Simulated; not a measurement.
# Ti4P4, r2SCAN: a self-consistent calculation at fixed positions

Program: an electronic-structure code (development build), plane waves with its own PAW datasets. The cell is strained, with displaced atoms. It was generated, and needn't be a real material.

## Input

Lengths are in Å, energies in eV and positions fractional. Keys for the starting density, mixing and convergence are left out.

```yaml
crystal:
  lattice:
    - [3.445542, 0.068798, 0.105976]
    - [-1.66319, 3.022569, -0.031277]
    - [0.354459, 0.083852, 12.18291]
  atoms:
    - { symbol: Ti, position: [0.290994, 0.638755, 0.108826] }
    - { symbol: Ti, position: [0.664729, 0.384674, 0.643964] }
    - { symbol: Ti, position: [0.304663, 0.677705, 0.387741] }
    - { symbol: Ti, position: [0.682858, 0.31478, 0.882086] }
    - { symbol: P, position: [0.938687, 0.0273, 0.033663] }
    - { symbol: P, position: [0.045126, 0.096336, 0.482994] }
    - { symbol: P, position: [0.636942, 0.356289, 0.246909] }
    - { symbol: P, position: [0.326108, 0.653496, 0.747816] }
kpoints:
  mp_grid: { grid: [6, 6, 2], shift: [0.0, 0.0, 0.0] }
magnetization:
  spin_polarized: false
scf:
  occupations: { method: fermi_dirac }
  lower_state_search: "off"
hamiltonian:
  pseudopotentials: { kind: paw }
  xc: r2scan
basis:
  ecutwfc: 500
```

## Result

- Free energy: -13060.4701 eV per cell, -1632.5588 eV per atom (its zero depends on the PAW datasets)
- Energy extrapolated to zero smearing: -13060.3929 eV per cell
- Valence electrons: 68
- k-points at the start of the run: 40
- Spin: not polarised

Electrons near each atom are the smooth valence density's integral over a sphere (radii in Å: Ti 1.40, P 1.39). The spheres may overlap, only waves up to 11 Å⁻¹ are summed, and the values aren't ionic charges.

| Atom | Electrons |
|---|---|
| Ti 1 | 11.57 |
| Ti 2 | 11.10 |
| Ti 3 | 11.29 |
| Ti 4 | 10.81 |
| P 5 | 5.28 |
| P 6 | 5.02 |
| P 7 | 4.62 |
| P 8 | 5.05 |

Long-wave Fourier components of the smooth valence density, as its integral over the cell times exp(-iG·r), in electrons:

| h k l | d, Å | Re | Im |
|---|---|---|---|
| 0 0 1 | 12.165 | 1.50 | 0.59 |
| 0 0 2 | 6.083 | 1.74 | -0.73 |
| 0 0 3 | 4.055 | 2.74 | -7.57 |
| 0 1 0 | 3.055 | -15.3 | -0.70 |
| 1 0 0 | 3.048 | -9.60 | -1.20 |
| 0 0 4 | 3.041 | -20.6 | 3.75 |
| 1 0 1 | 2.998 | -14.8 | -0.36 |
| 0 1 1 | 2.972 | 13.2 | -3.55 |
| 0 1 -1 | 2.954 | -12.6 | -0.22 |
| 1 -1 0 | 2.948 | -13.3 | 0.16 |
| 1 0 -1 | 2.917 | 15.4 | 4.31 |
| 1 -1 1 | 2.895 | 10.7 | 1.96 |
| 1 -1 -1 | 2.836 | -15.2 | 0.82 |
| 1 0 2 | 2.792 | 4.12 | -3.13 |

This state isn't known to be the ground state.
